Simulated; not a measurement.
# Li2Si6Pd2, a composed functional: a self-consistent calculation at fixed positions

Program: an electronic-structure code (development build), plane waves with its own PAW datasets. The cell is strained, with displaced atoms. It was generated, and needn't be a real material.

## Input

Lengths are in Å, energies in eV and positions fractional. Keys for the starting density, mixing and convergence are left out.

```yaml
crystal:
  lattice:
    - [-2.038887, 1.950481, 5.309816]
    - [3.990755, 0.148124, -0.092486]
    - [0.296248, 8.216111, -0.046387]
  atoms:
    - { symbol: Li, position: [0.249513, 0.621401, 0.181393] }
    - { symbol: Li, position: [0.25544, 0.603092, 0.6628] }
    - { symbol: Si, position: [0.509983, 0.274468, 0.630129] }
    - { symbol: Si, position: [0.49619, 0.299562, 0.119021] }
    - { symbol: Si, position: [0.514613, 0.779178, 0.863211] }
    - { symbol: Si, position: [0.467849, 0.688121, 0.393484] }
    - { symbol: Pd, position: [0.992339, 0.018214, 0.985564] }
    - { symbol: Pd, position: [0.977526, 0.943268, 0.520033] }
    - { symbol: Si, position: [0.804019, 0.388264, 0.322008] }
    - { symbol: Si, position: [0.760729, 0.382506, 0.829081] }
kpoints:
  mp_grid: { grid: [4, 5, 3], shift: [0.5, 0.5, 0.0] }
magnetization:
  spin_polarized: false
scf:
  occupations: { method: fermi_dirac, width: 0.0443 }
  lower_state_search: "off"
hamiltonian:
  pseudopotentials: { kind: paw }
  xc: { exchange: rpbe, correlation: lyp }
basis:
  ecutwfc: 420
```

## Result

- Free energy: -18199.9047 eV per cell, -1819.9905 eV per atom (its zero depends on the PAW datasets)
- Energy extrapolated to zero smearing: -18199.8891 eV per cell
- Valence electrons: 66
- k-points at the start of the run: 30
- Spin: not polarised

Electrons near each atom are the smooth valence density's integral over a sphere (radii in Å: Li 1.40, Si 1.40, Pd 1.40). The spheres may overlap, only waves up to 11 Å⁻¹ are summed, and the values aren't ionic charges.

| Atom | Electrons |
|---|---|
| Li 1 | 3.25 |
| Li 2 | 3.33 |
| Si 3 | 3.30 |
| Si 4 | 3.22 |
| Si 5 | 3.35 |
| Si 6 | 3.18 |
| Pd 7 | 16.99 |
| Pd 8 | 17.03 |
| Si 9 | 3.15 |
| Si 10 | 3.54 |

Long-wave Fourier components of the smooth valence density, as its integral over the cell times exp(-iG·r), in electrons:

| h k l | d, Å | Re | Im |
|---|---|---|---|
| 0 0 1 | 7.664 | -0.35 | 4.01 |
| 1 0 1 | 5.313 | -1.12 | 1.52 |
| 1 0 0 | 5.271 | 21.4 | 2.89 |
| 0 0 2 | 3.832 | 22.4 | -1.62 |
| 1 0 2 | 3.810 | 20.0 | 2.64 |
| 1 -1 0 | 3.780 | 22.0 | 0.57 |
| 1 0 -1 | 3.763 | 1.07 | -2.65 |
| 0 1 0 | 3.669 | 18.9 | 3.58 |
| 0 1 1 | 3.604 | 1.18 | -2.88 |
| 1 -1 1 | 3.455 | 0.43 | 6.93 |
| 1 -1 -1 | 3.328 | -0.03 | 1.46 |
| 0 1 -1 | 3.077 | 1.53 | -8.79 |
| 0 1 2 | 2.965 | 24.6 | 2.90 |
| 2 0 1 | 2.819 | 0.75 | -0.11 |

This state isn't known to be the ground state.
